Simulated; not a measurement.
# Ga4I2, PBE: a self-consistent calculation at fixed positions

Program: an electronic-structure code (development build), plane waves with its own PAW datasets. The cell is a known structure type with other elements put in, at an estimated volume. It was generated, and needn't be a real material.

## Input

Lengths are in Å, energies in eV and positions fractional. Keys for the starting density, mixing and convergence are left out.

```yaml
crystal:
  lattice:
    - [4.16133, 0.0, 0.0]
    - [0.0, 4.16133, 0.0]
    - [0.0, 0.0, 8.522966]
  atoms:
    - { symbol: Ga, position: [0.0, 0.5, 0.33] }
    - { symbol: Ga, position: [0.5, 0.0, 0.67] }
    - { symbol: Ga, position: [0.0, 0.0, 0.0] }
    - { symbol: Ga, position: [0.5, 0.5, 0.0] }
    - { symbol: I, position: [0.0, 0.5, 0.735] }
    - { symbol: I, position: [0.5, 0.0, 0.265] }
kpoints:
  mp_grid: { grid: [4, 4, 2], shift: [0.5, 0.5, 0.5] }
magnetization:
  spin_polarized: false
scf:
  occupations: { method: fermi_dirac }
  lower_state_search: "off"
hamiltonian:
  pseudopotentials: { kind: paw }
  xc: pbe
basis:
  ecutwfc: 420
```

## Result

- Free energy: -30156.5147 eV per cell, -5026.0858 eV per atom (its zero depends on the PAW datasets)
- Energy extrapolated to zero smearing: -30156.4610 eV per cell
- Valence electrons: 86
- k-points at the start of the run: 3
- Spin: not polarised

Electrons near each atom are the smooth valence density's integral over a sphere (radii in Å: Ga 1.40, I 1.40). The spheres may overlap, only waves up to 11 Å⁻¹ are summed, and the values aren't ionic charges.

| Atom | Electrons |
|---|---|
| Ga 1 | 11.68 |
| Ga 2 | 11.68 |
| Ga 3 | 11.78 |
| Ga 4 | 11.78 |
| I 5 | 15.19 |
| I 6 | 15.19 |

Long-wave Fourier components of the smooth valence density, as its integral over the cell times exp(-iG·r), in electrons:

| h k l | d, Å | Re | Im |
|---|---|---|---|
| 0 0 1 | 8.523 | 9.80 | 0.00 |
| 0 0 2 | 4.261 | -15.2 | 0.00 |
| 0 1 1 | 3.739 | 0.00 | -6.04 |
| 0 1 -1 | 3.739 | 0.00 | 6.04 |
| 1 0 1 | 3.739 | 0.00 | 6.04 |
| 1 0 -1 | 3.739 | 0.00 | -6.04 |
| 0 1 2 | 2.977 | 0.00 | -11.4 |
| 0 1 -2 | 2.977 | 0.00 | 11.4 |
| 1 0 2 | 2.977 | 0.00 | 11.4 |
| 1 0 -2 | 2.977 | 0.00 | -11.4 |
| 1 1 0 | 2.942 | -20.0 | 0.00 |
| 1 -1 0 | 2.942 | -20.0 | 0.00 |
| 0 0 3 | 2.841 | 40.6 | 0.00 |
| 1 1 1 | 2.781 | 27.4 | 0.00 |

This state isn't known to be the ground state.
